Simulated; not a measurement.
# LiZnP, PBE: a self-consistent calculation at fixed positions

Program: an electronic-structure code (development build), plane waves with its own PAW datasets. The cell is a slab in vacuum. It was generated, and needn't be a real material.

## Input

Lengths are in Å, energies in eV and positions fractional. Keys for the starting density, mixing and convergence are left out.

```yaml
crystal:
  lattice:
    - [3.988487, 0.0, 0.0]
    - [-1.994537, -3.483697, 0.0]
    - [0.0, 0.0, 20.48337946]
  atoms:
    - { symbol: Li, position: [0.190552, 0.863399, 0.45735773] }
    - { symbol: Zn, position: [0.489325, 0.510549, 0.54264227] }
    - { symbol: P, position: [0.845809, 0.207263, 0.47690309] }
kpoints:
  mp_grid: { grid: [5, 5, 1], shift: [0.0, 0.5, 0.0] }
magnetization:
  spin_polarized: false
scf:
  occupations: { method: fermi_dirac }
hamiltonian:
  pseudopotentials: { kind: paw }
  xc: pbe
basis:
  ecutwfc: 420
```

## Result

- Free energy: -4279.1531 eV per cell, -1426.3844 eV per atom (its zero depends on the PAW datasets)
- Energy extrapolated to zero smearing: -4279.1471 eV per cell
- Valence electrons: 20
- k-points at the start of the run: 13
- Spin: not polarised

Electrons near each atom are the smooth valence density's integral over a sphere (radii in Å: Li 1.40, Zn 1.40, P 1.39). The spheres may overlap, only waves up to 11 Å⁻¹ are summed, and the values aren't ionic charges.

| Atom | Electrons |
|---|---|
| Li 1 | 3.01 |
| Zn 2 | 10.90 |
| P 3 | 4.39 |

Long-wave Fourier components of the smooth valence density, as its integral over the cell times exp(-iG·r), in electrons:

| h k l | d, Å | Re | Im |
|---|---|---|---|
| 0 0 1 | 20.483 | -19.2 | 1.64 |
| 0 0 2 | 10.242 | 16.8 | -3.10 |
| 0 0 3 | 6.828 | -13.4 | 4.26 |
| 0 0 4 | 5.121 | 9.32 | -5.02 |
| 0 0 5 | 4.097 | -5.13 | 5.34 |
| 0 1 0 | 3.484 | -7.06 | -0.23 |
| 1 -1 0 | 3.462 | 6.43 | 1.28 |
| 1 0 0 | 3.461 | -6.88 | -0.46 |
| 0 1 1 | 3.434 | 6.68 | -2.51 |
| 0 1 -1 | 3.434 | 6.85 | 2.98 |
| 0 0 6 | 3.414 | 1.24 | -5.22 |
| 1 -1 1 | 3.413 | -6.65 | 1.52 |
| 1 -1 -1 | 3.413 | -5.65 | -3.99 |
| 1 0 1 | 3.413 | 6.55 | -2.26 |

This state isn't known to be the ground state.
